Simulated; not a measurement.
# FCu, HSE06: a self-consistent calculation at fixed positions

Program: an electronic-structure code (development build), plane waves with its own PAW datasets. The cell is a known structure type with other elements put in, at an estimated volume. It was generated, and needn't be a real material.

## Input

Lengths are in Å, energies in eV and positions fractional. Keys for the starting density, mixing and convergence are left out.

```yaml
crystal:
  lattice:
    - [2.925008, 0.0, 0.0]
    - [0.0, 2.925008, 0.0]
    - [0.0, 0.0, 2.925008]
  atoms:
    - { symbol: F, position: [0.5, 0.5, 0.5] }
    - { symbol: Cu, position: [0.0, 0.0, 0.0] }
kpoints:
  mp_grid: { grid: [4, 4, 4], shift: [0, 0, 0] }
magnetization:
  spin_polarized: false
scf:
  occupations: { method: methfessel_paxton, width: 0.198 }
hamiltonian:
  pseudopotentials: { kind: paw }
  xc: hse06
basis:
  ecutwfc: 420
```

## Result

The hybrid ran on the mesh above. Its free energy and density were then corrected to a 6×6×6 mesh, by adding the change that a PBE run showed between the two meshes.

- Free energy: -7431.1313 eV per cell, -3715.5656 eV per atom (its zero depends on the PAW datasets)
- Valence electrons: 26
- k-points at the start of the run: 10
- Spin: not polarised

Electrons near each atom are the smooth valence density's integral over a sphere (radii in Å: F 0.96, Cu 1.40). The spheres may overlap, only waves up to 11 Å⁻¹ are summed, and the values aren't ionic charges.

| Atom | Electrons |
|---|---|
| F 1 | 6.69 |
| Cu 2 | 17.99 |

Long-wave Fourier components of the smooth valence density, as its integral over the cell times exp(-iG·r), in electrons:

| h k l | d, Å | Re | Im |
|---|---|---|---|
| 0 0 1 | 2.925 | 9.02 | 0.00 |
| 0 1 0 | 2.925 | 9.02 | 0.00 |
| 1 0 0 | 2.925 | 9.02 | 0.00 |
| 0 1 1 | 2.068 | 16.0 | 0.00 |
| 0 1 -1 | 2.068 | 16.0 | 0.00 |
| 1 0 1 | 2.068 | 16.0 | 0.00 |
| 1 0 -1 | 2.068 | 16.0 | 0.00 |
| 1 1 0 | 2.068 | 16.0 | 0.00 |
| 1 -1 0 | 2.068 | 16.0 | 0.00 |
| 1 1 1 | 1.689 | 6.87 | 0.00 |
| 1 1 -1 | 1.689 | 6.87 | 0.00 |
| 1 -1 1 | 1.689 | 6.87 | 0.00 |
| 1 -1 -1 | 1.689 | 6.87 | 0.00 |
| 0 0 2 | 1.462 | 11.0 | 0.00 |

This state isn't known to be the ground state.
